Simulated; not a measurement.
# MgEr, r2SCAN: a self-consistent calculation at fixed positions

Program: an electronic-structure code (development build), plane waves with its own PAW datasets. The cell is a known structure type with other elements put in, at an estimated volume. It was generated, and needn't be a real material.

## Input

Lengths are in Å, energies in eV and positions fractional. Keys for the starting density, mixing and convergence are left out.

```yaml
crystal:
  lattice:
    - [3.819504, 0.0, 0.0]
    - [0.0, 3.819504, 0.0]
    - [0.0, 0.0, 3.819504]
  atoms:
    - { symbol: Mg, position: [0.0, 0.0, 0.0] }
    - { symbol: Er, position: [0.5, 0.5, 0.5] }
kpoints:
  mp_grid: { grid: [5, 5, 5], shift: [0.0, 0.0, 0.0] }
magnetization:
  spin_polarized: false
scf:
  occupations: { method: fermi_dirac }
  lower_state_search: "off"
hamiltonian:
  pseudopotentials: { kind: paw }
  xc: r2scan
basis:
  ecutwfc: 500
```

## Result

- Free energy: -14023.3276 eV per cell, -7011.6638 eV per atom (its zero depends on the PAW datasets)
- Energy extrapolated to zero smearing: -14023.1387 eV per cell
- Valence electrons: 32
- k-points at the start of the run: 10
- Spin: not polarised

Electrons near each atom are the smooth valence density's integral over a sphere (radii in Å: Mg 1.40, Er 1.40). The spheres may overlap, only waves up to 11 Å⁻¹ are summed, and the values aren't ionic charges.

| Atom | Electrons |
|---|---|
| Mg 1 | 8.93 |
| Er 2 | 19.93 |

Long-wave Fourier components of the smooth valence density, as its integral over the cell times exp(-iG·r), in electrons:

| h k l | d, Å | Re | Im |
|---|---|---|---|
| 0 0 1 | 3.820 | -8.70 | 0.00 |
| 0 1 0 | 3.820 | -8.70 | 0.00 |
| 1 0 0 | 3.820 | -8.70 | 0.00 |
| 0 1 1 | 2.701 | 20.3 | 0.00 |
| 0 1 -1 | 2.701 | 20.3 | 0.00 |
| 1 0 1 | 2.701 | 20.3 | 0.00 |
| 1 0 -1 | 2.701 | 20.3 | 0.00 |
| 1 1 0 | 2.701 | 20.3 | 0.00 |
| 1 -1 0 | 2.701 | 20.3 | 0.00 |
| 1 1 1 | 2.205 | -5.47 | 0.00 |
| 1 1 -1 | 2.205 | -5.47 | 0.00 |
| 1 -1 1 | 2.205 | -5.47 | 0.00 |
| 1 -1 -1 | 2.205 | -5.47 | 0.00 |
| 0 0 2 | 1.910 | 15.4 | 0.00 |

A later search on this cell and these settings reached a state 19 meV per atom lower, so the state above isn't the ground state.
